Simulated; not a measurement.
# B3N6LiSr4, a composed functional: a self-consistent calculation at fixed positions

Program: an electronic-structure code (development build), plane waves with its own PAW datasets. The cell is disordered. It was generated, and needn't be a real material.

## Input

Lengths are in Å, energies in eV and positions fractional. Keys for the starting density, mixing and convergence are left out.

```yaml
crystal:
  lattice:
    - [6.307487, -0.859237, -0.624234]
    - [-0.589682, 6.302518, 1.854646]
    - [-0.613814, -0.561254, 5.723244]
  atoms:
    - { symbol: B, position: [0.846404, 0.139222, 0.778655] }
    - { symbol: B, position: [0.043502, 0.079405, 0.085771] }
    - { symbol: B, position: [0.806278, 0.844368, 0.964473] }
    - { symbol: "N", position: [0.142113, 0.198392, 0.412516] }
    - { symbol: "N", position: [0.543869, 0.332391, 0.498503] }
    - { symbol: "N", position: [0.276572, 0.801209, 0.023954] }
    - { symbol: "N", position: [0.697992, 0.572824, 0.325853] }
    - { symbol: "N", position: [0.53915, 0.952459, 0.794909] }
    - { symbol: "N", position: [0.857953, 0.573984, 0.623487] }
    - { symbol: Li, position: [0.238687, 0.099263, 0.793999] }
    - { symbol: Sr, position: [0.203468, 0.812759, 0.451358] }
    - { symbol: Sr, position: [0.453508, 0.521807, 0.914139] }
    - { symbol: Sr, position: [0.72813, 0.977893, 0.364488] }
    - { symbol: Sr, position: [0.963011, 0.460695, 0.082099] }
kpoints:
  mp_grid: { grid: [3, 3, 3], shift: [0.0, 0.0, 0.0] }
magnetization:
  spin_polarized: false
scf:
  occupations: { method: methfessel_paxton, width: 0.0349 }
  lower_state_search: "off"
hamiltonian:
  pseudopotentials: { kind: paw }
  xc: { exchange: { b88: 0.81, rpbe: 0.19 }, correlation: pbe }
basis:
  ecutwfc: 420
```

## Result

- Free energy: -17196.3296 eV per cell, -1228.3093 eV per atom (its zero depends on the PAW datasets)
- Energy extrapolated to zero smearing: -17196.3294 eV per cell
- Valence electrons: 82
- k-points at the start of the run: 14
- Spin: not polarised

Electrons near each atom are the smooth valence density's integral over a sphere (radii in Å: B 1.15, N 1.02, Li 1.40, Sr 1.40). The spheres may overlap, only waves up to 11 Å⁻¹ are summed, and the values aren't ionic charges.

| Atom | Electrons |
|---|---|
| B 1 | 2.37 |
| B 2 | 2.52 |
| B 3 | 2.46 |
| N 4 | 4.48 |
| N 5 | 4.27 |
| N 6 | 4.49 |
| N 7 | 4.51 |
| N 8 | 4.46 |
| N 9 | 4.42 |
| Li 10 | 2.93 |
| Sr 11 | 8.14 |
| Sr 12 | 8.09 |
| Sr 13 | 8.12 |
| Sr 14 | 8.18 |

Long-wave Fourier components of the smooth valence density, as its integral over the cell times exp(-iG·r), in electrons:

| h k l | d, Å | Re | Im |
|---|---|---|---|
| 0 1 0 | 6.318 | -0.44 | 6.67 |
| 1 0 0 | 6.135 | 1.03 | 3.03 |
| 0 0 1 | 5.610 | -1.48 | -3.45 |
| 1 -1 0 | 4.968 | -1.62 | -1.43 |
| 0 1 1 | 4.565 | -6.20 | 2.76 |
| 1 0 -1 | 4.483 | -2.01 | 4.15 |
| 1 -1 -1 | 4.269 | -3.28 | 9.90 |
| 1 1 0 | 3.993 | 1.92 | -6.78 |
| 0 1 -1 | 3.903 | -6.66 | 2.42 |
| 1 0 1 | 3.865 | 2.33 | -11.1 |
| 1 -1 1 | 3.338 | -1.38 | 7.61 |
| 1 1 1 | 3.257 | -0.76 | -4.14 |
| 1 1 -1 | 3.249 | 1.51 | -2.68 |
| 0 2 0 | 3.159 | 10.4 | 2.04 |

This state isn't known to be the ground state.
